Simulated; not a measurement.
# Cs2Br6Sn, PBEsol: a self-consistent calculation at fixed positions

Program: an electronic-structure code (development build), plane waves with its own PAW datasets. The cell is a known structure type with other elements put in, at an estimated volume. It was generated, and needn't be a real material.

## Input

Lengths are in Å, energies in eV and positions fractional. Keys for the starting density, mixing and convergence are left out.

```yaml
crystal:
  lattice:
    - [0.0, 5.396699, 5.396699]
    - [5.396699, 0.0, 5.396699]
    - [5.396699, 5.396699, 0.0]
  atoms:
    - { symbol: Cs, position: [0.25, 0.25, 0.25] }
    - { symbol: Cs, position: [0.75, 0.75, 0.75] }
    - { symbol: Br, position: [0.76, 0.24, 0.24] }
    - { symbol: Br, position: [0.24, 0.76, 0.24] }
    - { symbol: Br, position: [0.24, 0.76, 0.76] }
    - { symbol: Br, position: [0.76, 0.24, 0.76] }
    - { symbol: Br, position: [0.24, 0.24, 0.76] }
    - { symbol: Br, position: [0.76, 0.76, 0.24] }
    - { symbol: Sn, position: [0.0, 0.0, 0.0] }
kpoints:
  mp_grid: { grid: [3, 3, 3], shift: [0.0, 0.0, 0.0] }
magnetization:
  spin_polarized: false
scf:
  occupations: { method: fermi_dirac }
  lower_state_search: "off"
hamiltonian:
  pseudopotentials: { kind: paw }
  xc: pbesol
basis:
  ecutwfc: 420
```

## Result

- Free energy: -33551.5165 eV per cell, -3727.9463 eV per atom (its zero depends on the PAW datasets)
- Energy extrapolated to zero smearing: -33551.5164 eV per cell
- Valence electrons: 74
- k-points at the start of the run: 4
- Spin: not polarised

Electrons near each atom are the smooth valence density's integral over a sphere (radii in Å: Cs 1.40, Br 1.40, Sn 1.40). The spheres may overlap, only waves up to 11 Å⁻¹ are summed, and the values aren't ionic charges.

| Atom | Electrons |
|---|---|
| Cs 1 | 6.68 |
| Cs 2 | 6.68 |
| Br 3 | 6.08 |
| Br 4 | 6.08 |
| Br 5 | 6.08 |
| Br 6 | 6.08 |
| Br 7 | 6.08 |
| Br 8 | 6.08 |
| Sn 9 | 12.25 |

Long-wave Fourier components of the smooth valence density, as its integral over the cell times exp(-iG·r), in electrons:

| h k l | d, Å | Re | Im |
|---|---|---|---|
| 0 1 0 | 6.232 | 14.1 | 0.00 |
| 1 0 0 | 6.232 | 14.1 | 0.00 |
| 1 1 1 | 6.232 | 14.1 | 0.00 |
| 0 0 1 | 6.232 | 14.1 | 0.00 |
| 0 1 1 | 5.397 | 9.81 | 0.00 |
| 1 0 1 | 5.397 | 9.81 | 0.00 |
| 1 1 0 | 5.397 | 9.81 | 0.00 |
| 1 1 2 | 3.816 | 10.2 | 0.00 |
| 1 2 1 | 3.816 | 10.2 | 0.00 |
| 1 -1 0 | 3.816 | 10.2 | 0.00 |
| 2 1 1 | 3.816 | 10.2 | 0.00 |
| 0 1 -1 | 3.816 | 10.2 | 0.00 |
| 1 0 -1 | 3.816 | 10.2 | 0.00 |
| 0 2 1 | 3.254 | 8.15 | 0.00 |

This state isn't known to be the ground state.
